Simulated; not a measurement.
# N4P3, PBE: a self-consistent calculation at fixed positions

Program: an electronic-structure code (development build), plane waves with its own PAW datasets. The cell is a crystal's, with a point defect. It was generated, and needn't be a real material.

## Input

Lengths are in Å, energies in eV and positions fractional. Keys for the starting density, mixing and convergence are left out.

```yaml
crystal:
  lattice:
    - [-0.000179, 2.629439, -0.000286]
    - [-0.002922, -0.000482, 4.434961]
    - [6.482595, 1.31452, -2.221898]
  atoms:
    - { symbol: "N", position: [0.096171, 0.98135, 0.795628] }
    - { symbol: "N", position: [0.903809, 0.183647, 0.216213] }
    - { symbol: P, position: [0.679831, 0.778995, 0.645181] }
    - { symbol: P, position: [0.309903, 0.147149, 0.364464] }
    - { symbol: P, position: [0.998806, 0.312313, 0.002919] }
    - { symbol: "N", position: [0.774036, 0.936864, 0.453749] }
    - { symbol: "N", position: [0.222471, 0.493621, 0.543427] }
kpoints:
  mp_grid: { grid: [7, 4, 3], shift: [0.5, 0.5, 0.5] }
magnetization:
  spin_polarized: false
scf:
  occupations: { method: fermi_dirac }
  lower_state_search: "off"
hamiltonian:
  pseudopotentials: { kind: paw }
  xc: pbe
total_charge: -1
basis:
  ecutwfc: 420
```

## Result

- Free energy: -3792.1623 eV per cell, -541.7375 eV per atom (its zero depends on the PAW datasets)
- Energy extrapolated to zero smearing: -3792.1344 eV per cell
- Valence electrons: 36
- k-points at the start of the run: 42
- Spin: not polarised

Electrons near each atom are the smooth valence density's integral over a sphere (radii in Å: N 1.02, P 1.39). The spheres may overlap, only waves up to 11 Å⁻¹ are summed, and the values aren't ionic charges.

| Atom | Electrons |
|---|---|
| N 1 | 5.46 |
| N 2 | 5.47 |
| P 3 | 7.43 |
| P 4 | 7.62 |
| P 5 | 5.80 |
| N 6 | 5.35 |
| N 7 | 5.45 |

Long-wave Fourier components of the smooth valence density, as its integral over the cell times exp(-iG·r), in electrons:

| h k l | d, Å | Re | Im |
|---|---|---|---|
| 0 0 1 | 6.481 | -7.54 | -0.07 |
| 0 1 -1 | 4.198 | 6.73 | -4.13 |
| 0 1 0 | 4.194 | 6.36 | -3.96 |
| 0 0 2 | 3.241 | 1.16 | 0.57 |
| 0 1 -2 | 3.097 | -6.11 | -4.07 |
| 0 1 1 | 3.093 | -5.63 | -4.01 |
| 1 0 0 | 2.577 | 6.26 | 0.01 |
| 1 0 1 | 2.577 | 5.44 | -0.20 |
| 1 -1 1 | 2.262 | 1.89 | -1.89 |
| 1 1 0 | 2.262 | 1.65 | 1.63 |
| 1 0 -1 | 2.246 | -2.08 | 0.07 |
| 1 0 2 | 2.246 | -2.38 | 0.02 |
| 0 1 -3 | 2.239 | -4.70 | 4.69 |
| 0 1 2 | 2.237 | -4.47 | 5.64 |

This state isn't known to be the ground state.
